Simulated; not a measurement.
# Tl8, PBE with spin-orbit coupling: a self-consistent calculation at fixed positions

Program: an electronic-structure code (development build), plane waves with its own PAW datasets. The cell is strained, with displaced atoms. It was generated, and needn't be a real material.

## Input

Lengths are in Å, energies in eV and positions fractional. Keys for the starting density, mixing and convergence are left out.

```yaml
crystal:
  lattice:
    - [-2.037428, 1.941249, 6.038416]
    - [5.968899, -2.138808, 2.030864]
    - [1.797977, 5.763623, 1.95303]
  atoms:
    - { symbol: Tl, position: [0.978359, 0.009105, 0.041775] }
    - { symbol: Tl, position: [0.485525, 0.991511, 0.521034] }
    - { symbol: Tl, position: [0.729409, 0.473341, 0.27056] }
    - { symbol: Tl, position: [0.30752, 0.496606, 0.708955] }
    - { symbol: Tl, position: [0.156204, 0.21775, 0.344876] }
    - { symbol: Tl, position: [0.647673, 0.289635, 0.895343] }
    - { symbol: Tl, position: [0.360257, 0.738228, 0.146278] }
    - { symbol: Tl, position: [0.892158, 0.713633, 0.606576] }
kpoints:
  mp_grid: { grid: [3, 3, 3], shift: [0.0, 0.5, 0.0] }
magnetization:
  noncollinear: true
  spin_orbit: true
scf:
  occupations: { method: fermi_dirac, width: 0.0692 }
hamiltonian:
  pseudopotentials: { kind: paw_fr }
  xc: pbe
basis:
  ecutwfc: 420
```

## Result

- Free energy: -91839.1317 eV per cell, -11479.8915 eV per atom (its zero depends on the PAW datasets)
- Energy extrapolated to zero smearing: -91839.0974 eV per cell
- Valence electrons: 104
- k-points at the start of the run: 14
- Spin: spinor wavefunctions, with every site's spin moment under 0.01 μB

Electrons near each atom are the smooth valence density's integral over a sphere (radii in Å: Tl 1.40). The spheres may overlap, only waves up to 11 Å⁻¹ are summed, and the values aren't ionic charges.

| Atom | Electrons |
|---|---|
| Tl 1 | 11.23 |
| Tl 2 | 11.23 |
| Tl 3 | 11.29 |
| Tl 4 | 11.26 |
| Tl 5 | 11.25 |
| Tl 6 | 11.27 |
| Tl 7 | 11.24 |
| Tl 8 | 11.24 |

Long-wave Fourier components of the smooth valence density, as its integral over the cell times exp(-iG·r), in electrons:

| h k l | d, Å | Re | Im |
|---|---|---|---|
| 0 1 0 | 6.589 | -3.75 | -1.89 |
| 1 0 0 | 5.874 | -4.21 | -0.78 |
| 0 0 1 | 5.610 | -3.76 | -5.73 |
| 1 0 1 | 5.543 | 0.24 | 0.38 |
| 1 -1 0 | 4.703 | 3.21 | -5.12 |
| 0 1 1 | 4.525 | -0.14 | -9.29 |
| 1 -1 1 | 4.274 | 1.08 | 1.10 |
| 1 1 1 | 4.210 | 5.19 | -3.46 |
| 1 1 0 | 4.123 | 7.96 | -3.33 |
| 0 1 -1 | 4.056 | 3.37 | 0.52 |
| 1 0 -1 | 3.353 | 3.93 | 7.02 |
| 2 0 1 | 3.310 | -6.60 | 0.52 |
| 0 2 0 | 3.295 | 1.87 | -1.07 |
| 1 -1 -1 | 3.175 | -0.10 | 5.19 |

This state isn't known to be the ground state.
